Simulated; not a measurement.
# SmTi3B2, a composed functional: a self-consistent calculation at fixed positions

Program: an electronic-structure code (development build), plane waves with its own PAW datasets. The cell is a known structure type with other elements put in, at an estimated volume. It was generated, and needn't be a real material.

## Input

Lengths are in Å, energies in eV and positions fractional. Keys for the starting density, mixing and convergence are left out.

```yaml
crystal:
  lattice:
    - [5.54334215, 0.0, 0.0]
    - [-2.77167108, 4.80067944, 0.0]
    - [0.0, 0.0, 3.17214309]
  atoms:
    - { symbol: Sm, position: [0.0, 0.0, 0.0] }
    - { symbol: Ti, position: [0.5, 0.0, 0.5] }
    - { symbol: Ti, position: [0.5, 0.5, 0.5] }
    - { symbol: Ti, position: [0.0, 0.5, 0.5] }
    - { symbol: B, position: [0.3333, 0.6667, 0.0] }
    - { symbol: B, position: [0.6666, 0.3333, 0.0] }
kpoints:
  mp_grid: { grid: [4, 4, 6], shift: [0.0, 0.0, 0.5] }
magnetization:
  spin_polarized: false
scf:
  occupations: { method: gaussian, width: 0.0241 }
  lower_state_search: "off"
hamiltonian:
  pseudopotentials: { kind: paw }
  xc: { exchange: b88, correlation: pbe }
basis:
  ecutwfc: 420
```

## Result

- Free energy: -16097.9136 eV per cell, -2682.9856 eV per atom (its zero depends on the PAW datasets)
- Energy extrapolated to zero smearing: -16097.9076 eV per cell
- Valence electrons: 58
- k-points at the start of the run: 21
- Spin: not polarised

Electrons near each atom are the smooth valence density's integral over a sphere (radii in Å: Sm 1.40, Ti 1.40, B 1.15). The spheres may overlap, only waves up to 11 Å⁻¹ are summed, and the values aren't ionic charges.

| Atom | Electrons |
|---|---|
| Sm 1 | 13.89 |
| Ti 2 | 11.30 |
| Ti 3 | 11.30 |
| Ti 4 | 11.30 |
| B 5 | 3.01 |
| B 6 | 3.01 |

Long-wave Fourier components of the smooth valence density, as its integral over the cell times exp(-iG·r), in electrons:

| h k l | d, Å | Re | Im |
|---|---|---|---|
| 0 1 0 | 4.801 | 0.22 | 0.00 |
| 1 0 0 | 4.801 | 0.22 | 0.00 |
| 1 -1 0 | 4.801 | 0.22 | 0.00 |
| 0 0 1 | 3.172 | -10.7 | 0.00 |
| 1 1 0 | 2.772 | 3.84 | 0.00 |
| 1 -2 0 | 2.772 | 3.84 | 0.00 |
| 2 -1 0 | 2.772 | 3.84 | 0.00 |
| 0 1 1 | 2.647 | 13.0 | 0.00 |
| 0 1 -1 | 2.647 | 13.0 | 0.00 |
| 1 0 1 | 2.647 | 13.0 | 0.00 |
| 1 0 -1 | 2.647 | 13.0 | 0.00 |
| 1 -1 1 | 2.647 | 13.0 | 0.00 |
| 1 -1 -1 | 2.647 | 13.0 | 0.00 |
| 0 2 0 | 2.400 | 23.5 | 0.00 |

This state isn't known to be the ground state.
